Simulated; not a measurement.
# Ti2N2Br2F, PBE: a self-consistent calculation at fixed positions

Program: an electronic-structure code (development build), plane waves with its own PAW datasets. The cell is a crystal's, with a point defect. It was generated, and needn't be a real material.

## Input

Lengths are in Å, energies in eV and positions fractional. Keys for the starting density, mixing and convergence are left out.

```yaml
crystal:
  lattice:
    - [3.894396, -0.030668, -0.037899]
    - [-0.026154, 3.281636, -0.039184]
    - [-0.080411, -0.097486, 8.675216]
  atoms:
    - { symbol: Ti, position: [0.995236, 0.485439, 0.074047] }
    - { symbol: Ti, position: [0.487553, 0.974667, 0.919551] }
    - { symbol: "N", position: [0.960252, 0.019207, 0.958171] }
    - { symbol: "N", position: [0.474859, 0.492497, 0.050868] }
    - { symbol: Br, position: [0.042811, 0.030612, 0.330415] }
    - { symbol: Br, position: [0.489285, 0.482127, 0.676191] }
    - { symbol: F, position: [0.500736, 0.111211, 0.466809] }
kpoints:
  mp_grid: { grid: [5, 6, 2], shift: [0.5, 0.0, 0.0] }
magnetization:
  spin_polarized: false
scf:
  occupations: { method: fermi_dirac }
  lower_state_search: "off"
hamiltonian:
  pseudopotentials: { kind: paw }
  xc: pbe
basis:
  ecutwfc: 420
```

## Result

- Free energy: -12145.9264 eV per cell, -1735.1323 eV per atom (its zero depends on the PAW datasets)
- Energy extrapolated to zero smearing: -12145.8667 eV per cell
- Valence electrons: 55
- k-points at the start of the run: 32
- Spin: not polarised

Electrons near each atom are the smooth valence density's integral over a sphere (radii in Å: Ti 1.40, N 1.02, Br 1.40, F 0.96). The spheres may overlap, only waves up to 11 Å⁻¹ are summed, and the values aren't ionic charges.

| Atom | Electrons |
|---|---|
| Ti 1 | 11.99 |
| Ti 2 | 11.74 |
| N 3 | 5.15 |
| N 4 | 5.06 |
| Br 5 | 6.02 |
| Br 6 | 6.09 |
| F 7 | 6.62 |

Long-wave Fourier components of the smooth valence density, as its integral over the cell times exp(-iG·r), in electrons:

| h k l | d, Å | Re | Im |
|---|---|---|---|
| 0 0 1 | 8.672 | 16.2 | -1.14 |
| 0 0 2 | 4.336 | 17.8 | 2.70 |
| 1 0 0 | 3.893 | -6.22 | -1.34 |
| 1 0 -1 | 3.578 | 6.47 | 11.1 |
| 1 0 1 | 3.527 | 5.11 | -9.91 |
| 0 1 0 | 3.281 | 4.08 | -4.69 |
| 0 1 -1 | 3.092 | -2.58 | 0.91 |
| 0 1 1 | 3.045 | -6.01 | 6.43 |
| 1 0 -2 | 2.925 | -4.26 | 6.63 |
| 0 0 3 | 2.891 | 6.92 | -3.79 |
| 1 0 2 | 2.870 | -3.75 | -5.30 |
| 0 1 -2 | 2.646 | 3.20 | -21.8 |
| 0 1 2 | 2.587 | 3.65 | 15.7 |
| 1 -1 0 | 2.529 | -6.65 | -0.94 |

This state isn't known to be the ground state.
